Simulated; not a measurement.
# Cr4V2C4, PBE: a self-consistent calculation at fixed positions

Program: an electronic-structure code (development build), plane waves with its own PAW datasets. The cell is strained, with displaced atoms. It was generated, and needn't be a real material.

## Input

Lengths are in Å, energies in eV and positions fractional. Keys for the starting density, mixing and convergence are left out.

```yaml
crystal:
  lattice:
    - [2.878362, 0.010682, 0.002754]
    - [1.421807, -4.653414, -0.003143]
    - [-0.006753, -0.006814, -7.10962]
  atoms:
    - { symbol: Cr, position: [0.160329, 0.709821, 0.937013] }
    - { symbol: Cr, position: [0.886305, 0.306357, 0.430686] }
    - { symbol: Cr, position: [0.841568, 0.288563, 0.070892] }
    - { symbol: Cr, position: [0.158082, 0.715093, 0.566745] }
    - { symbol: V, position: [0.41518, 0.179822, 0.753797] }
    - { symbol: V, position: [0.586606, 0.81869, 0.23704] }
    - { symbol: C, position: [0.751147, 0.487442, 0.739379] }
    - { symbol: C, position: [0.243808, 0.503307, 0.248293] }
    - { symbol: C, position: [0.496732, 0.998788, 0.993759] }
    - { symbol: C, position: [0.493784, 0.000692, 0.500969] }
kpoints:
  mp_grid: { grid: [6, 4, 3], shift: [0.5, 0.0, 0.0] }
magnetization:
  spin_polarized: false
scf:
  occupations: { method: fermi_dirac }
  lower_state_search: "off"
hamiltonian:
  pseudopotentials: { kind: paw }
  xc: pbe
basis:
  ecutwfc: 420
```

## Result

- Free energy: -20341.1679 eV per cell, -2034.1168 eV per atom (its zero depends on the PAW datasets)
- Energy extrapolated to zero smearing: -20341.0483 eV per cell
- Valence electrons: 98
- k-points at the start of the run: 36
- Spin: not polarised

Electrons near each atom are the smooth valence density's integral over a sphere (radii in Å: Cr 1.40, V 1.40, C 1.06). The spheres may overlap, only waves up to 11 Å⁻¹ are summed, and the values aren't ionic charges.

| Atom | Electrons |
|---|---|
| Cr 1 | 14.08 |
| Cr 2 | 14.08 |
| Cr 3 | 14.09 |
| Cr 4 | 14.10 |
| V 5 | 13.22 |
| V 6 | 13.12 |
| C 7 | 3.87 |
| C 8 | 3.92 |
| C 9 | 4.24 |
| C 10 | 4.09 |

Long-wave Fourier components of the smooth valence density, as its integral over the cell times exp(-iG·r), in electrons:

| h k l | d, Å | Re | Im |
|---|---|---|---|
| 0 0 1 | 7.110 | 1.12 | -0.58 |
| 0 1 0 | 4.659 | -3.26 | 0.28 |
| 0 1 1 | 3.900 | 2.16 | 1.27 |
| 0 1 -1 | 3.893 | 0.49 | -0.65 |
| 0 0 2 | 3.555 | 8.95 | -1.79 |
| 0 1 2 | 2.829 | -2.68 | 0.53 |
| 0 1 -2 | 2.823 | -5.72 | 2.02 |
| 1 0 0 | 2.756 | 3.37 | -1.77 |
| 1 1 0 | 2.744 | 4.25 | -2.10 |
| 1 0 -1 | 2.572 | -17.0 | 2.66 |
| 1 0 1 | 2.567 | 12.3 | 0.10 |
| 1 1 -1 | 2.561 | 16.9 | 0.72 |
| 1 1 1 | 2.559 | -13.3 | 2.64 |
| 0 0 3 | 2.370 | -1.55 | -0.38 |

This state isn't known to be the ground state.
